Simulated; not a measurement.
# Cl8Pd4, PBE: a self-consistent calculation at fixed positions

Program: an electronic-structure code (development build), plane waves with its own PAW datasets. The cell is a known structure type with other elements put in, then strained and with its atoms displaced. It was generated, and needn't be a real material.

## Input

Lengths are in Å, energies in eV and positions fractional. Keys for the starting density, mixing and convergence are left out.

```yaml
crystal:
  lattice:
    - [6.823449, -0.057071, 0.096025]
    - [0.129949, 6.7627, -0.081462]
    - [-1.864286, -0.514573, 6.276117]
  atoms:
    - { symbol: Cl, position: [0.304368, 0.209166, 0.163342] }
    - { symbol: Cl, position: [0.708752, 0.793435, 0.843678] }
    - { symbol: Pd, position: [0.107758, 0.241369, 0.376424] }
    - { symbol: Pd, position: [0.901746, 0.777262, 0.624352] }
    - { symbol: Cl, position: [0.818729, 0.283139, 0.10706] }
    - { symbol: Cl, position: [0.17331, 0.720049, 0.907524] }
    - { symbol: Cl, position: [0.369022, 0.195055, 0.686096] }
    - { symbol: Cl, position: [0.61956, 0.812749, 0.329608] }
    - { symbol: Cl, position: [0.897246, 0.258922, 0.598436] }
    - { symbol: Cl, position: [0.102529, 0.751854, 0.409943] }
    - { symbol: Pd, position: [0.463242, 0.50495, 0.258785] }
    - { symbol: Pd, position: [0.511712, 0.492179, 0.723604] }
kpoints:
  mp_grid: { grid: [3, 3, 3], shift: [0.0, 0.5, 0.0] }
magnetization:
  spin_polarized: false
scf:
  occupations: { method: fermi_dirac }
  lower_state_search: "off"
hamiltonian:
  pseudopotentials: { kind: paw }
  xc: pbe
basis:
  ecutwfc: 420
```

## Result

- Free energy: -36530.1284 eV per cell, -3044.1774 eV per atom (its zero depends on the PAW datasets)
- Energy extrapolated to zero smearing: -36529.9706 eV per cell
- Valence electrons: 128
- k-points at the start of the run: 14
- Spin: not polarised

Electrons near each atom are the smooth valence density's integral over a sphere (radii in Å: Cl 1.28, Pd 1.40). The spheres may overlap, only waves up to 11 Å⁻¹ are summed, and the values aren't ionic charges.

| Atom | Electrons |
|---|---|
| Cl 1 | 6.37 |
| Cl 2 | 6.29 |
| Pd 3 | 17.42 |
| Pd 4 | 17.48 |
| Cl 5 | 6.15 |
| Cl 6 | 6.15 |
| Cl 7 | 6.29 |
| Cl 8 | 6.24 |
| Cl 9 | 6.15 |
| Cl 10 | 6.21 |
| Pd 11 | 17.11 |
| Pd 12 | 17.07 |

Long-wave Fourier components of the smooth valence density, as its integral over the cell times exp(-iG·r), in electrons:

| h k l | d, Å | Re | Im |
|---|---|---|---|
| 0 1 0 | 6.733 | -23.9 | -0.59 |
| 1 0 0 | 6.571 | -3.06 | -3.26 |
| 0 0 1 | 6.295 | -25.4 | -0.20 |
| 1 0 -1 | 5.319 | 1.59 | -0.38 |
| 0 1 -1 | 4.835 | 18.7 | -1.03 |
| 1 -1 0 | 4.740 | 45.5 | 2.02 |
| 1 1 0 | 4.666 | 8.63 | 4.21 |
| 0 1 1 | 4.393 | -19.5 | 1.41 |
| 1 1 -1 | 4.320 | 23.5 | -1.30 |
| 1 -1 -1 | 4.041 | -36.4 | -2.25 |
| 1 0 1 | 4.034 | -29.5 | 1.28 |
| 1 -1 1 | 3.574 | 3.17 | 0.40 |
| 0 2 0 | 3.366 | -27.3 | 4.42 |
| 1 1 1 | 3.357 | -7.68 | 0.76 |

This state isn't known to be the ground state.
